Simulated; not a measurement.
# AgS, PBE: a self-consistent calculation at fixed positions

Program: an electronic-structure code (development build), plane waves with its own PAW datasets. The cell is a known structure type with other elements put in, then strained and with its atoms displaced. It was generated, and needn't be a real material.

## Input

Lengths are in Å, energies in eV and positions fractional. Keys for the starting density, mixing and convergence are left out.

```yaml
crystal:
  lattice:
    - [0.012874, 2.783419, 2.786145]
    - [2.749911, 0.02657, 2.772449]
    - [2.738138, 2.75795, 0.038342]
  atoms:
    - { symbol: Ag, position: [0.937862, 0.025532, 0.064101] }
    - { symbol: S, position: [0.175381, 0.211469, 0.280723] }
kpoints:
  mp_grid: { grid: [6, 6, 6], shift: [0.5, 0.5, 0.5] }
magnetization:
  spin_polarized: false
scf:
  occupations: { method: fermi_dirac }
  lower_state_search: "off"
hamiltonian:
  pseudopotentials: { kind: paw }
  xc: pbe
basis:
  ecutwfc: 420
```

## Result

- Free energy: -8491.6602 eV per cell, -4245.8301 eV per atom (its zero depends on the PAW datasets)
- Energy extrapolated to zero smearing: -8491.6315 eV per cell
- Valence electrons: 25
- k-points at the start of the run: 108
- Spin: not polarised

Electrons near each atom are the smooth valence density's integral over a sphere (radii in Å: Ag 1.40, S 1.32). The spheres may overlap, only waves up to 11 Å⁻¹ are summed, and the values aren't ionic charges.

| Atom | Electrons |
|---|---|
| Ag 1 | 18.40 |
| S 2 | 5.62 |

Long-wave Fourier components of the smooth valence density, as its integral over the cell times exp(-iG·r), in electrons:

| h k l | d, Å | Re | Im |
|---|---|---|---|
| 1 1 1 | 3.207 | 11.5 | 0.21 |
| 1 0 0 | 3.187 | 13.4 | 2.42 |
| 0 1 0 | 3.166 | 13.5 | -4.84 |
| 0 0 1 | 3.148 | 11.4 | -7.86 |
| 1 1 0 | 2.760 | 9.81 | 1.21 |
| 1 0 1 | 2.757 | 9.66 | -0.77 |
| 0 1 1 | 2.737 | 7.71 | -6.38 |
| 2 1 1 | 1.969 | 8.39 | 2.35 |
| 1 2 1 | 1.952 | 8.13 | -2.18 |
| 1 1 2 | 1.943 | 7.37 | -4.17 |
| 1 -1 0 | 1.942 | 7.49 | 4.34 |
| 1 0 -1 | 1.935 | 6.12 | 6.09 |
| 0 1 -1 | 1.932 | 8.32 | 2.19 |
| 2 2 1 | 1.676 | 6.52 | 0.29 |

This state isn't known to be the ground state.
